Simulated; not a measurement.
# RhCr, PBE with spin-orbit coupling: a self-consistent calculation at fixed positions

Program: an electronic-structure code (development build), plane waves with its own PAW datasets. The cell is a known structure type with other elements put in, then strained and with its atoms displaced. It was generated, and needn't be a real material.

## Input

Lengths are in Å, energies in eV and positions fractional. Keys for the starting density, mixing and convergence are left out.

```yaml
crystal:
  lattice:
    - [2.902857, 0.012259, -0.004158]
    - [0.012259, 2.84595, -0.037245]
    - [-0.004158, -0.037245, 2.913711]
  atoms:
    - { symbol: Rh, position: [0.505537, 0.486884, 0.513228], spin: 1, spin_axis: [0.99999, 0.00422, -0.00143] }
    - { symbol: Cr, position: [0.021035, 0.030945, 0.018326], spin: 3, spin_axis: [0.99999, 0.00422, -0.00143] }
kpoints:
  mp_grid: { grid: [6, 6, 6], shift: [0.0, 0.0, 0.0] }
magnetization:
  noncollinear: true
  spin_orbit: true
scf:
  occupations: { method: gaussian, width: 0.1043 }
hamiltonian:
  pseudopotentials: { kind: paw_fr }
  xc: pbe
basis:
  ecutwfc: 420
```

## Result

- Free energy: -9781.8911 eV per cell, -4890.9455 eV per atom (its zero depends on the PAW datasets)
- Energy extrapolated to zero smearing: -9781.8839 eV per cell
- Valence electrons: 31
- k-points at the start of the run: 216
- Spin: spinor wavefunctions
- Total spin moment of the cell: about (2.8, 0.0, 0.0) μB

Electrons near each atom are the smooth valence density's integral over a sphere (radii in Å: Rh 1.40, Cr 1.40). The spheres may overlap, only waves up to 11 Å⁻¹ are summed, and the values aren't ionic charges. The spin moments are the program's own, under a smooth weight round each atom that overlaps its neighbours', so an atom can show some of a neighbour's spin and they needn't add up to the total.

| Atom | Electrons | Spin moment (x, y, z), μB |
|---|---|---|
| Rh 1 | 16.79 | 0.55, 0.00, 0.00 |
| Cr 2 | 14.02 | 2.06, 0.01, 0.00 |

Long-wave Fourier components of the smooth valence density, as its integral over the cell times exp(-iG·r), in electrons:

| h k l | d, Å | Re | Im |
|---|---|---|---|
| 0 0 1 | 2.913 | -1.25 | -0.20 |
| 1 0 0 | 2.903 | -1.29 | -0.86 |
| 0 1 0 | 2.845 | -1.29 | -2.62 |
| 0 1 -1 | 2.062 | 13.6 | 0.60 |
| 1 0 -1 | 2.059 | 13.7 | 0.22 |
| 1 0 1 | 2.053 | 13.4 | -2.47 |
| 1 1 0 | 2.041 | 13.2 | -1.83 |
| 1 -1 0 | 2.023 | 13.4 | -0.37 |
| 0 1 1 | 2.010 | 13.0 | -2.02 |
| 1 1 -1 | 1.688 | 0.38 | -1.76 |
| 1 -1 1 | 1.675 | 0.57 | 0.68 |
| 1 1 1 | 1.655 | 0.01 | -2.05 |
| 1 -1 -1 | 1.649 | 0.44 | 1.07 |
| 0 0 2 | 1.456 | 7.59 | -1.55 |

This state isn't known to be the ground state.
